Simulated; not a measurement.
# Li2Eu2F8, a composed functional: a self-consistent calculation at fixed positions

Program: an electronic-structure code (development build), plane waves with its own PAW datasets. The cell is a known structure type with other elements put in, then strained and with its atoms displaced. It was generated, and needn't be a real material.

## Input

Lengths are in Å, energies in eV and positions fractional. Keys for the starting density, mixing and convergence are left out.

```yaml
crystal:
  lattice:
    - [-0.091156, 5.362219, 0.007136]
    - [5.309936, -0.091156, -0.025065]
    - [2.635238, 2.628172, -5.438918]
  atoms:
    - { symbol: Li, position: [0.368011, 0.105384, 0.781517] }
    - { symbol: Li, position: [0.622313, 0.86937, 0.250057] }
    - { symbol: Eu, position: [0.876446, 0.62905, 0.753834] }
    - { symbol: Eu, position: [0.127719, 0.360384, 0.282711] }
    - { symbol: F, position: [0.89071, 0.696239, 0.081699] }
    - { symbol: F, position: [0.171987, 0.026455, 0.59881] }
    - { symbol: F, position: [0.548459, 0.232474, 0.100078] }
    - { symbol: F, position: [0.741794, 0.38043, 0.59001] }
    - { symbol: F, position: [0.125236, 0.345087, 0.905199] }
    - { symbol: F, position: [0.828183, 0.95966, 0.403983] }
    - { symbol: F, position: [0.475677, 0.745023, 0.912027] }
    - { symbol: F, position: [0.251886, 0.617012, 0.407061] }
kpoints:
  mp_grid: { grid: [4, 4, 4], shift: [0.0, 0.5, 0.0] }
magnetization:
  spin_polarized: false
scf:
  occupations: { method: fermi_dirac }
  lower_state_search: standard
hamiltonian:
  pseudopotentials: { kind: paw }
  xc: { exchange: r2scan, correlation: pbesol }
basis:
  ecutwfc: 500
```

## Result

- Free energy: -24493.2341 eV per cell, -2041.1028 eV per atom (its zero depends on the PAW datasets)
- Energy extrapolated to zero smearing: -24493.2339 eV per cell
- Valence electrons: 96
- k-points at the start of the run: 32
- Spin: not polarised

Electrons near each atom are the smooth valence density's integral over a sphere (radii in Å: Li 1.40, Eu 1.40, F 0.96). The spheres may overlap, only waves up to 11 Å⁻¹ are summed, and the values aren't ionic charges.

| Atom | Electrons |
|---|---|
| Li 1 | 3.07 |
| Li 2 | 3.42 |
| Eu 3 | 14.69 |
| Eu 4 | 14.71 |
| F 5 | 6.77 |
| F 6 | 6.81 |
| F 7 | 6.77 |
| F 8 | 6.79 |
| F 9 | 6.77 |
| F 10 | 6.78 |
| F 11 | 6.79 |
| F 12 | 6.82 |

Long-wave Fourier components of the smooth valence density, as the integral over the cell of the density times exp(-iG·r), in electrons:

| h k l | d, Å | Re | Im |
|---|---|---|---|
| 0 0 1 | 5.430 | -1.59 | 0.26 |
| 1 0 0 | 4.811 | 17.7 | 0.21 |
| 1 0 1 | 4.802 | -17.9 | 2.98 |
| 0 1 1 | 4.786 | -15.9 | 0.91 |
| 0 1 0 | 4.751 | -15.9 | 0.98 |
| 1 -1 0 | 3.837 | 1.26 | 0.25 |
| 1 1 1 | 3.709 | 3.44 | 0.63 |
| 1 -1 -1 | 3.147 | -21.0 | -1.20 |
| 1 -1 1 | 3.121 | 21.2 | -2.20 |
| 1 1 2 | 3.069 | 19.3 | -5.55 |
| 1 1 0 | 3.055 | -20.3 | 1.47 |
| 0 1 2 | 3.004 | 0.45 | -3.15 |
| 1 0 -1 | 3.003 | -1.62 | 0.95 |
| 1 0 2 | 2.996 | 3.74 | 3.22 |

This state isn't known to be the ground state. Spin polarisation was switched off, and a magnetic state may lie much lower.
